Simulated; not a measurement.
# S4Li2Nb2, PBEsol: a self-consistent calculation at fixed positions

Program: an electronic-structure code (development build), plane waves with its own PAW datasets. The cell is strained, with displaced atoms. It was generated, and needn't be a real material.

## Input

Lengths are in Å, energies in eV and positions fractional. Keys for the starting density, mixing and convergence are left out.

```yaml
crystal:
  lattice:
    - [1.685937, 2.842209, -0.011592]
    - [-1.673983, 2.835308, -0.066291]
    - [0.211833, -0.174141, 12.681212]
  atoms:
    - { symbol: S, position: [0.305003, 0.41223, 0.116182] }
    - { symbol: S, position: [0.692477, 0.656624, 0.630641] }
    - { symbol: S, position: [0.331251, 0.314878, 0.348975] }
    - { symbol: S, position: [0.670507, 0.58708, 0.850035] }
    - { symbol: Li, position: [0.919474, 0.037514, 0.023866] }
    - { symbol: Li, position: [0.978573, 0.983166, 0.511769] }
    - { symbol: Nb, position: [0.001275, 0.035816, 0.254052] }
    - { symbol: Nb, position: [0.991293, 0.962518, 0.732792] }
kpoints:
  mp_grid: { grid: [6, 6, 2], shift: [0.0, 0.0, 0.5] }
magnetization:
  spin_polarized: false
scf:
  occupations: { method: fermi_dirac }
  lower_state_search: "off"
hamiltonian:
  pseudopotentials: { kind: paw }
  xc: pbesol
basis:
  ecutwfc: 420
```

## Result

- Free energy: -12944.1778 eV per cell, -1618.0222 eV per atom (its zero depends on the PAW datasets)
- Energy extrapolated to zero smearing: -12944.1614 eV per cell
- Valence electrons: 56
- k-points at the start of the run: 36
- Spin: not polarised

Electrons near each atom are the smooth valence density's integral over a sphere (radii in Å: S 1.32, Li 1.40, Nb 1.40). The spheres may overlap, only waves up to 11 Å⁻¹ are summed, and the values aren't ionic charges.

| Atom | Electrons |
|---|---|
| S 1 | 5.54 |
| S 2 | 5.94 |
| S 3 | 5.99 |
| S 4 | 5.58 |
| Li 5 | 3.26 |
| Li 6 | 2.93 |
| Nb 7 | 11.96 |
| Nb 8 | 12.05 |

Long-wave Fourier components of the smooth valence density, as the integral over the cell of the density times exp(-iG·r), in electrons:

| h k l | d, Å | Re | Im |
|---|---|---|---|
| 0 0 1 | 12.672 | -1.28 | 0.08 |
| 0 0 2 | 6.336 | -19.7 | -3.42 |
| 0 0 3 | 4.224 | 4.26 | -0.72 |
| 0 0 4 | 3.168 | 6.77 | -3.14 |
| 1 0 0 | 2.897 | 12.4 | 1.47 |
| 0 1 0 | 2.884 | 9.70 | -0.37 |
| 0 1 -1 | 2.838 | 5.91 | -0.38 |
| 1 1 0 | 2.838 | 12.4 | 1.18 |
| 1 0 1 | 2.833 | -7.91 | -0.34 |
| 1 0 -1 | 2.815 | 5.61 | 0.00 |
| 0 1 1 | 2.787 | -9.94 | -1.66 |
| 1 1 -1 | 2.786 | -2.51 | 0.30 |
| 1 1 1 | 2.753 | 3.38 | 0.57 |
| 0 1 -2 | 2.668 | -9.15 | 1.09 |

This state isn't known to be the ground state.
